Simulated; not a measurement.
# Bi2PrBrO4, PBE: a self-consistent calculation at fixed positions

Program: an electronic-structure code (development build), plane waves with its own PAW datasets. The cell is strained, with displaced atoms. It was generated, and needn't be a real material.

## Input

Lengths are in Å, energies in eV and positions fractional. Keys for the starting density, mixing and convergence are left out.

```yaml
crystal:
  lattice:
    - [3.658993, -0.006168, 0.043752]
    - [-0.006168, 3.765024, -0.066302]
    - [0.10257, -0.155436, 9.270864]
  atoms:
    - { symbol: Bi, position: [0.50149, 0.494256, 0.729031] }
    - { symbol: Bi, position: [0.504261, 0.512067, 0.276063] }
    - { symbol: Pr, position: [0.006248, 0.007855, 0.997679] }
    - { symbol: Br, position: [0.004635, 0.005994, 0.501078] }
    - { symbol: O, position: [0.504134, 0.024634, 0.844101] }
    - { symbol: O, position: [0.005, 0.503276, 0.836703] }
    - { symbol: O, position: [0.507179, 0.974464, 0.166136] }
    - { symbol: O, position: [0.999449, 0.503961, 0.157986] }
kpoints:
  mp_grid: { grid: [5, 5, 2], shift: [0.5, 0.5, 0.5] }
magnetization:
  spin_polarized: false
scf:
  occupations: { method: fermi_dirac }
  lower_state_search: "off"
hamiltonian:
  pseudopotentials: { kind: paw }
  xc: pbe
basis:
  ecutwfc: 420
```

## Result

- Free energy: -36783.7163 eV per cell, -4597.9645 eV per atom (its zero depends on the PAW datasets)
- Energy extrapolated to zero smearing: -36783.4889 eV per cell
- Valence electrons: 74
- k-points at the start of the run: 25
- Spin: not polarised

Electrons near each atom are the smooth valence density's integral over a sphere (radii in Å: Bi 1.40, Pr 1.40, Br 1.40, O 0.95). The spheres may overlap, only waves up to 11 Å⁻¹ are summed, and the values aren't ionic charges.

| Atom | Electrons |
|---|---|
| Bi 1 | 13.03 |
| Bi 2 | 13.00 |
| Pr 3 | 10.62 |
| Br 4 | 6.12 |
| O 5 | 5.80 |
| O 6 | 5.82 |
| O 7 | 5.78 |
| O 8 | 5.79 |

Long-wave Fourier components of the smooth valence density, as its integral over the cell times exp(-iG·r), in electrons:

| h k l | d, Å | Re | Im |
|---|---|---|---|
| 0 0 1 | 9.265 | 13.6 | 0.17 |
| 0 0 2 | 4.632 | -16.6 | 0.98 |
| 0 1 0 | 3.763 | -7.77 | 0.12 |
| 1 0 0 | 3.658 | -7.61 | 0.16 |
| 0 1 -1 | 3.529 | 3.64 | 0.03 |
| 0 1 1 | 3.446 | 8.12 | -0.37 |
| 1 0 1 | 3.430 | 6.30 | 0.23 |
| 1 0 -1 | 3.376 | 5.50 | -0.43 |
| 0 0 3 | 3.088 | -8.47 | 0.41 |
| 0 1 -2 | 2.971 | 22.2 | -0.88 |
| 1 0 2 | 2.904 | 22.8 | -1.36 |
| 0 1 2 | 2.873 | 23.3 | -0.78 |
| 1 0 -2 | 2.840 | 21.8 | 0.10 |
| 1 -1 0 | 2.627 | 3.88 | 0.33 |

This state isn't known to be the ground state.
